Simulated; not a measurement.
# Ca2Ti2Si2O10, a composed functional: a self-consistent calculation at fixed positions

Program: an electronic-structure code (development build), plane waves with its own PAW datasets. The cell matches entry 9005927 of the Crystallography Open Database, at 0.998 times its volume per atom.

## Input

Lengths are in Å, energies in eV and positions fractional. Keys for the starting density, mixing and convergence are left out.

```yaml
crystal:
  lattice:
    - [-7.06793312, 0.0, 0.0]
    - [-1.3240069, -4.37074692, 3.00888126]
    - [-1.3240069, 4.37074692, 3.00888126]
  atoms:
    - { symbol: Ca, position: [0.75, 0.8311, 0.1689] }
    - { symbol: Ca, position: [0.25, 0.1689, 0.8311] }
    - { symbol: Ti, position: [0.5, 0.5, 0.5] }
    - { symbol: Ti, position: [0.0, 0.5, 0.5] }
    - { symbol: Si, position: [0.25, 0.8173, 0.1827] }
    - { symbol: Si, position: [0.75, 0.1827, 0.8173] }
    - { symbol: O, position: [0.25, 0.4297, 0.5703] }
    - { symbol: O, position: [0.75, 0.5703, 0.4297] }
    - { symbol: O, position: [0.0887, 0.1199, 0.2515] }
    - { symbol: O, position: [0.4113, 0.7485, 0.8801] }
    - { symbol: O, position: [0.9113, 0.8801, 0.7485] }
    - { symbol: O, position: [0.5887, 0.2515, 0.1199] }
    - { symbol: O, position: [0.6171, 0.1866, 0.6082] }
    - { symbol: O, position: [0.8829, 0.3918, 0.8134] }
    - { symbol: O, position: [0.3829, 0.8134, 0.3918] }
    - { symbol: O, position: [0.1171, 0.6082, 0.1866] }
kpoints:
  mp_grid: { grid: [3, 4, 4], shift: [0.0, 0.0, 0.0] }
magnetization:
  spin_polarized: false
scf:
  occupations: { method: fermi_dirac }
  lower_state_search: "off"
hamiltonian:
  pseudopotentials: { kind: paw }
  xc: { exchange: rpbe, correlation: lyp }
basis:
  ecutwfc: 420
```

## Result

- Free energy: -15657.7354 eV per cell, -978.6085 eV per atom (its zero depends on the PAW datasets)
- Energy extrapolated to zero smearing: -15657.7354 eV per cell
- Valence electrons: 112
- k-points at the start of the run: 17
- Spin: not polarised

Electrons near each atom are the smooth valence density's integral over a sphere (radii in Å: Ca 1.40, Ti 1.40, Si 1.40, O 0.95). The spheres may overlap, only waves up to 11 Å⁻¹ are summed, and the values aren't ionic charges.

| Atom | Electrons |
|---|---|
| Ca 1 | 8.52 |
| Ca 2 | 8.52 |
| Ti 3 | 11.95 |
| Ti 4 | 11.95 |
| Si 5 | 6.93 |
| Si 6 | 6.93 |
| O 7 | 5.81 |
| O 8 | 5.81 |
| O 9 | 5.87 |
| O 10 | 5.87 |
| O 11 | 5.87 |
| O 12 | 5.87 |
| O 13 | 5.87 |
| O 14 | 5.87 |
| O 15 | 5.87 |
| O 16 | 5.87 |

Long-wave Fourier components of the smooth valence density, as its integral over the cell times exp(-iG·r), in electrons:

| h k l | d, Å | Re | Im |
|---|---|---|---|
| 0 0 1 | 4.957 | -16.0 | 0.00 |
| 0 1 0 | 4.957 | -16.0 | 0.00 |
| 1 0 1 | 4.773 | 3.29 | 0.00 |
| 1 1 0 | 4.773 | -3.29 | 0.00 |
| 0 1 -1 | 4.371 | 10.3 | 0.00 |
| 1 1 -1 | 3.622 | 0.40 | 0.00 |
| 1 -1 1 | 3.622 | -0.40 | 0.00 |
| 1 0 -1 | 3.424 | 1.44 | 0.00 |
| 1 -1 0 | 3.424 | -1.44 | 0.00 |
| 2 0 1 | 3.246 | -27.8 | 0.00 |
| 2 1 0 | 3.246 | -27.8 | 0.00 |
| 2 0 0 | 3.235 | 1.49 | 0.00 |
| 0 1 1 | 3.009 | 29.0 | 0.00 |
| 2 1 1 | 2.848 | -7.04 | 0.00 |

This state isn't known to be the ground state.
